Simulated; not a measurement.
# F6CdPt, r2SCAN: a self-consistent calculation at fixed positions

Program: an electronic-structure code (development build), plane waves with its own PAW datasets. The cell is strained, with displaced atoms. It was generated, and needn't be a real material.

## Input

Lengths are in Å, energies in eV and positions fractional. Keys for the starting density, mixing and convergence are left out.

```yaml
crystal:
  lattice:
    - [5.120198, -0.006441, 0.001334]
    - [-2.565677, 4.424173, -0.006762]
    - [-2.560688, 1.470169, 4.868837]
  atoms:
    - { symbol: F, position: [0.228666, 0.089764, 0.795941] }
    - { symbol: F, position: [0.883826, 0.366552, 0.788555] }
    - { symbol: F, position: [0.664443, 0.765311, 0.823451] }
    - { symbol: F, position: [0.737896, 0.828708, 0.248621] }
    - { symbol: F, position: [0.111528, 0.658738, 0.197057] }
    - { symbol: F, position: [0.271611, 0.127735, 0.226814] }
    - { symbol: Cd, position: [0.452639, 0.478961, 0.477573] }
    - { symbol: Pt, position: [0.984723, 0.000263, 0.970505] }
kpoints:
  mp_grid: { grid: [4, 4, 4], shift: [0.0, 0.0, 0.0] }
magnetization:
  spin_polarized: false
scf:
  occupations: { method: fermi_dirac }
  lower_state_search: "off"
hamiltonian:
  pseudopotentials: { kind: paw }
  xc: r2scan
basis:
  ecutwfc: 500
```

## Result

- Free energy: -25653.7414 eV per cell, -3206.7177 eV per atom (its zero depends on the PAW datasets)
- Energy extrapolated to zero smearing: -25653.7410 eV per cell
- Valence electrons: 80
- k-points at the start of the run: 36
- Spin: not polarised

Electrons near each atom are the smooth valence density's integral over a sphere (radii in Å: F 0.96, Cd 1.40, Pt 1.40). The spheres may overlap, only waves up to 11 Å⁻¹ are summed, and the values aren't ionic charges.

| Atom | Electrons |
|---|---|
| F 1 | 6.96 |
| F 2 | 6.77 |
| F 3 | 7.19 |
| F 4 | 6.77 |
| F 5 | 6.84 |
| F 6 | 7.11 |
| Cd 7 | 18.70 |
| Pt 8 | 20.28 |

Long-wave Fourier components of the smooth valence density, as the integral over the cell of the density times exp(-iG·r), in electrons:

| h k l | d, Å | Re | Im |
|---|---|---|---|
| 0 0 1 | 4.872 | 6.81 | -0.51 |
| 1 -1 -1 | 4.242 | 0.53 | -1.20 |
| 1 0 0 | 4.235 | 3.78 | -3.97 |
| 0 1 0 | 4.235 | 3.15 | 2.40 |
| 1 -1 0 | 3.795 | 33.2 | 0.11 |
| 1 0 -1 | 3.787 | 35.1 | 1.43 |
| 0 1 1 | 3.778 | 35.0 | 5.61 |
| 0 1 -1 | 2.820 | 16.1 | 1.65 |
| 1 -1 -2 | 2.818 | 20.7 | -5.82 |
| 1 0 1 | 2.816 | 16.8 | 7.20 |
| 2 -1 -1 | 2.560 | 6.53 | 3.00 |
| 1 -2 -1 | 2.557 | 15.4 | -3.43 |
| 1 1 0 | 2.552 | 5.40 | -1.79 |
| 1 -1 1 | 2.443 | -4.43 | -2.50 |

This state isn't known to be the ground state.
